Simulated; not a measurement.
# BaCrO3, HSE06: a self-consistent calculation at fixed positions

Program: an electronic-structure code (development build), plane waves with its own PAW datasets. The cell is a known structure type with other elements put in, at an estimated volume. It was generated, and needn't be a real material.

## Input

Lengths are in Å, energies in eV and positions fractional. Keys for the starting density, mixing and convergence are left out.

```yaml
crystal:
  lattice:
    - [3.98129103, 0.0, 0.0]
    - [0.01070452, 3.98128099, 0.0]
    - [0.01070452, 0.0106744, 3.98126091]
  atoms:
    - { symbol: Ba, position: [0.0, 0.0, 0.0] }
    - { symbol: Cr, position: [0.4864, 0.4864, 0.4864], spin: 3.0 }
    - { symbol: O, position: [0.5093, 0.5093, 0.0181] }
    - { symbol: O, position: [0.0181, 0.5093, 0.5093] }
    - { symbol: O, position: [0.5093, 0.0181, 0.5093] }
kpoints:
  mp_grid: { grid: [5, 5, 5], shift: [0, 0, 0] }
magnetization:
  spin_polarized: true
scf:
  occupations: { method: fermi_dirac, width: 0.0334 }
hamiltonian:
  pseudopotentials: { kind: paw }
  xc: hse06
basis:
  ecutwfc: 420
```

## Result

- Free energy: -11036.4974 eV per cell, -2207.2995 eV per atom (its zero depends on the PAW datasets)
- Energy extrapolated to zero smearing: -11036.4974 eV per cell
- Valence electrons: 42
- k-points at the start of the run: 19
- Spin: collinear
- Total spin moment of the cell: about 2.0 μB

Electrons near each atom are the smooth valence density's integral over a sphere (radii in Å: Ba 1.40, Cr 1.40, O 0.95). The spheres may overlap, only waves up to 11 Å⁻¹ are summed, and the values aren't ionic charges. The spin moments are the program's own, from other spheres that don't overlap.

| Atom | Electrons | Spin moment, μB |
|---|---|---|
| Ba 1 | 7.43 | 0.00 |
| Cr 2 | 14.10 | 1.71 |
| O 3 | 5.72 | -0.02 |
| O 4 | 5.72 | -0.02 |
| O 5 | 5.72 | -0.02 |

Long-wave Fourier components of the smooth valence density, as the integral over the cell of the density times exp(-iG·r), in electrons:

| h k l | d, Å | Re | Im |
|---|---|---|---|
| 0 0 1 | 3.981 | -10.5 | -0.91 |
| 1 0 0 | 3.981 | -10.5 | -0.92 |
| 0 1 0 | 3.981 | -10.5 | -0.92 |
| 1 1 0 | 2.819 | 7.45 | 2.53 |
| 0 1 1 | 2.819 | 7.38 | 2.53 |
| 1 0 1 | 2.819 | 7.38 | 2.53 |
| 0 1 -1 | 2.811 | 7.46 | 0.00 |
| 1 0 -1 | 2.811 | 7.46 | 0.00 |
| 1 -1 0 | 2.811 | 7.38 | 0.00 |
| 1 1 1 | 2.305 | 5.10 | -4.47 |
| 1 1 -1 | 2.296 | 5.07 | -1.50 |
| 1 -1 1 | 2.296 | 5.08 | -1.50 |
| 1 -1 -1 | 2.296 | 5.08 | 1.50 |
| 0 0 2 | 1.991 | 16.2 | -0.30 |

This state isn't known to be the ground state. A hybrid can settle in a wrong state on a partly filled d or f shell, so these values are doubtful.
